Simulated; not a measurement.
# DyP2Ir2, a composed functional: a self-consistent calculation at fixed positions

Program: an electronic-structure code (development build), plane waves with its own PAW datasets. The cell is a known structure type with other elements put in, at an estimated volume. It was generated, and needn't be a real material.

## Input

Lengths are in Å, energies in eV and positions fractional. Keys for the starting density, mixing and convergence are left out.

```yaml
crystal:
  lattice:
    - [2.033869, 3.522761, 0.0]
    - [-2.033869, 3.522761, 0.0]
    - [0.0, 0.0, 6.90622]
  atoms:
    - { symbol: Dy, position: [0.0, 0.0, 0.0] }
    - { symbol: P, position: [0.3333, 0.3334, 0.26] }
    - { symbol: P, position: [0.6667, 0.6666, 0.74] }
    - { symbol: Ir, position: [0.3333, 0.3334, 0.62] }
    - { symbol: Ir, position: [0.6667, 0.6666, 0.38] }
kpoints:
  mp_grid: { grid: [5, 5, 3], shift: [0.0, 0.0, 0.0] }
magnetization:
  spin_polarized: false
scf:
  occupations: { method: tetrahedron }
  lower_state_search: "off"
hamiltonian:
  pseudopotentials: { kind: paw }
  xc: { exchange: { pbe: 0.57, b88: 0.43 }, correlation: vwn5 }
basis:
  ecutwfc: 420
```

## Result

- Free energy: -36327.1843 eV per cell, -7265.4369 eV per atom (its zero depends on the PAW datasets)
- Valence electrons: 64
- k-points at the start of the run: 24
- Spin: not polarised

Electrons near each atom are the smooth valence density's integral over a sphere (radii in Å: Dy 1.40, P 1.39, Ir 1.40). The spheres may overlap, only waves up to 11 Å⁻¹ are summed, and the values aren't ionic charges.

| Atom | Electrons |
|---|---|
| Dy 1 | 17.88 |
| P 2 | 4.81 |
| P 3 | 4.81 |
| Ir 4 | 15.98 |
| Ir 5 | 15.98 |

Long-wave Fourier components of the smooth valence density, as its integral over the cell times exp(-iG·r), in electrons:

| h k l | d, Å | Re | Im |
|---|---|---|---|
| 0 0 1 | 6.906 | -4.82 | 0.00 |
| 0 1 0 | 3.523 | 0.21 | 0.00 |
| 1 0 0 | 3.523 | 0.23 | 0.00 |
| 1 1 0 | 3.523 | 0.23 | 0.00 |
| 0 0 2 | 3.453 | 10.6 | 0.00 |
| 0 1 1 | 3.138 | 29.7 | 0.00 |
| 0 1 -1 | 3.138 | 11.7 | 0.00 |
| 1 0 1 | 3.138 | 29.7 | 0.00 |
| 1 0 -1 | 3.138 | 11.7 | 0.00 |
| 1 1 1 | 3.138 | 11.7 | 0.00 |
| 1 1 -1 | 3.138 | 29.7 | 0.00 |
| 0 1 2 | 2.466 | -2.12 | 0.00 |
| 0 1 -2 | 2.466 | 25.0 | 0.00 |
| 1 0 2 | 2.466 | -2.13 | 0.00 |

This state isn't known to be the ground state.
